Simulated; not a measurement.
# Hg4Br4S4Cu4, PBE: a self-consistent calculation at fixed positions

Program: an electronic-structure code (development build), plane waves with its own PAW datasets. The cell matches entry 1535021 of the Crystallography Open Database, at 1.023 times its volume per atom.

## Input

Lengths are in Å, energies in eV and positions fractional. Keys for the starting density, mixing and convergence are left out.

```yaml
crystal:
  lattice:
    - [10.085669, 0.0, 0.0]
    - [0.0, 9.254164, 0.0]
    - [0.0, 0.0, 4.169714]
  atoms:
    - { symbol: Hg, position: [0.25, 0.22347, 0.5] }
    - { symbol: Hg, position: [0.75, 0.77653, 0.5] }
    - { symbol: Br, position: [0.25, 0.9779, 0.0] }
    - { symbol: Br, position: [0.75, 0.0221, 0.0] }
    - { symbol: Hg, position: [0.5, 0.5, 0.5] }
    - { symbol: Hg, position: [0.0, 0.5, 0.5] }
    - { symbol: S, position: [0.4852, 0.2428, 0.5] }
    - { symbol: S, position: [0.5148, 0.7572, 0.5] }
    - { symbol: S, position: [0.9852, 0.7572, 0.5] }
    - { symbol: S, position: [0.0148, 0.2428, 0.5] }
    - { symbol: Br, position: [0.25, 0.5371, 0.0] }
    - { symbol: Br, position: [0.75, 0.4629, 0.0] }
    - { symbol: Cu, position: [0.5758, 0.2064, 0.0] }
    - { symbol: Cu, position: [0.4242, 0.7936, 0.0] }
    - { symbol: Cu, position: [0.0758, 0.7936, 0.0] }
    - { symbol: Cu, position: [0.9242, 0.2064, 0.0] }
kpoints:
  mp_grid: { grid: [2, 2, 4], shift: [0.5, 0.0, 0.0] }
magnetization:
  spin_polarized: false
scf:
  occupations: { method: fermi_dirac }
  lower_state_search: "off"
hamiltonian:
  pseudopotentials: { kind: paw }
  xc: pbe
basis:
  ecutwfc: 420
```

## Result

- Free energy: -96499.8748 eV per cell, -6031.2422 eV per atom (its zero depends on the PAW datasets)
- Energy extrapolated to zero smearing: -96499.8734 eV per cell
- Valence electrons: 208
- k-points at the start of the run: 6
- Spin: not polarised

Electrons near each atom are the smooth valence density's integral over a sphere (radii in Å: Hg 1.40, Br 1.40, S 1.32, Cu 1.40). The spheres may overlap, only waves up to 11 Å⁻¹ are summed, and the values aren't ionic charges.

| Atom | Electrons |
|---|---|
| Hg 1 | 18.64 |
| Hg 2 | 18.64 |
| Br 3 | 6.13 |
| Br 4 | 6.13 |
| Hg 5 | 18.58 |
| Hg 6 | 18.58 |
| S 7 | 5.47 |
| S 8 | 5.47 |
| S 9 | 5.47 |
| S 10 | 5.47 |
| Br 11 | 6.01 |
| Br 12 | 6.01 |
| Cu 13 | 18.47 |
| Cu 14 | 18.47 |
| Cu 15 | 18.47 |
| Cu 16 | 18.47 |

Long-wave Fourier components of the smooth valence density, as the integral over the cell of the density times exp(-iG·r), in electrons:

| h k l | d, Å | Re | Im |
|---|---|---|---|
| 0 1 0 | 9.254 | -10.4 | 0.00 |
| 1 1 0 | 6.819 | -1.38 | 0.00 |
| 1 -1 0 | 6.819 | 1.38 | 0.00 |
| 2 0 0 | 5.043 | 36.5 | 0.00 |
| 0 2 0 | 4.627 | -54.2 | 0.00 |
| 2 1 0 | 4.428 | -25.7 | 0.00 |
| 2 -1 0 | 4.428 | -25.7 | 0.00 |
| 1 2 0 | 4.206 | 3.89 | 0.00 |
| 1 -2 0 | 4.206 | -3.89 | 0.00 |
| 0 0 1 | 4.170 | 6.16 | 0.00 |
| 0 1 1 | 3.802 | 41.1 | 0.00 |
| 0 1 -1 | 3.802 | 41.1 | 0.00 |
| 1 1 1 | 3.557 | 59.2 | 0.00 |
| 1 1 -1 | 3.557 | 59.2 | 0.00 |

This state isn't known to be the ground state.
